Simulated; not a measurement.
# OsLuBa2O6, r2SCAN: a self-consistent calculation at fixed positions

Program: an electronic-structure code (development build), plane waves with its own PAW datasets. The cell is a known structure type with other elements put in, at an estimated volume. It was generated, and needn't be a real material.

## Input

Lengths are in Å, energies in eV and positions fractional. Keys for the starting density, mixing and convergence are left out.

```yaml
crystal:
  lattice:
    - [0.0, 4.14865371, 4.14865371]
    - [4.14865371, 0.0, 4.14865371]
    - [4.14865371, 4.14865371, 0.0]
  atoms:
    - { symbol: Os, position: [0.0, 0.0, 0.0], spin: 3.0 }
    - { symbol: Lu, position: [0.5, 0.5, 0.5] }
    - { symbol: Ba, position: [0.25, 0.25, 0.25] }
    - { symbol: Ba, position: [0.75, 0.75, 0.75] }
    - { symbol: O, position: [0.765146256, 0.234853744, 0.234853744] }
    - { symbol: O, position: [0.234853744, 0.765146256, 0.765146256] }
    - { symbol: O, position: [0.234853744, 0.765146256, 0.234853744] }
    - { symbol: O, position: [0.765146256, 0.234853744, 0.765146256] }
    - { symbol: O, position: [0.234853744, 0.234853744, 0.765146256] }
    - { symbol: O, position: [0.765146256, 0.765146256, 0.234853744] }
kpoints:
  mp_grid: { grid: [4, 4, 4], shift: [0.0, 0.0, 0.0] }
magnetization:
  spin_polarized: true
scf:
  occupations: { method: fermi_dirac }
hamiltonian:
  pseudopotentials: { kind: paw }
  xc: r2scan
basis:
  ecutwfc: 500
```

## Result

- Free energy: -41493.8785 eV per cell, -4149.3878 eV per atom (its zero depends on the PAW datasets)
- Energy extrapolated to zero smearing: -41493.8740 eV per cell
- Valence electrons: 97
- k-points at the start of the run: 8
- Spin: collinear
- Total spin moment of the cell: about 3.0 μB

Electrons near each atom are the smooth valence density's integral over a sphere (radii in Å: Os 1.40, Lu 1.40, Ba 1.40, O 0.95). The spheres may overlap, only waves up to 11 Å⁻¹ are summed, and the values aren't ionic charges. The spin moments are the program's own, from other spheres that don't overlap.

| Atom | Electrons | Spin moment, μB |
|---|---|---|
| Os 1 | 15.58 | 1.34 |
| Lu 2 | 23.19 | 0.01 |
| Ba 3 | 7.36 | 0.01 |
| Ba 4 | 7.36 | 0.01 |
| O 5 | 5.77 | 0.12 |
| O 6 | 5.77 | 0.12 |
| O 7 | 5.77 | 0.12 |
| O 8 | 5.77 | 0.12 |
| O 9 | 5.77 | 0.12 |
| O 10 | 5.77 | 0.12 |

Long-wave Fourier components of the smooth valence density, as its integral over the cell times exp(-iG·r), in electrons:

| h k l | d, Å | Re | Im |
|---|---|---|---|
| 0 0 1 | 4.790 | -5.59 | 0.00 |
| 0 1 0 | 4.790 | -5.59 | 0.00 |
| 1 0 0 | 4.790 | -5.59 | 0.00 |
| 1 1 1 | 4.790 | -5.59 | 0.00 |
| 0 1 1 | 4.149 | 31.2 | 0.00 |
| 1 0 1 | 4.149 | 31.2 | 0.00 |
| 1 1 0 | 4.149 | 31.2 | 0.00 |
| 0 1 -1 | 2.933 | 23.5 | 0.00 |
| 1 0 -1 | 2.933 | 23.5 | 0.00 |
| 1 1 2 | 2.933 | 23.5 | 0.00 |
| 1 2 1 | 2.933 | 23.5 | 0.00 |
| 1 -1 0 | 2.933 | 23.5 | 0.00 |
| 2 1 1 | 2.933 | 23.5 | 0.00 |
| 1 1 -1 | 2.502 | -8.82 | 0.00 |

This state isn't known to be the ground state.
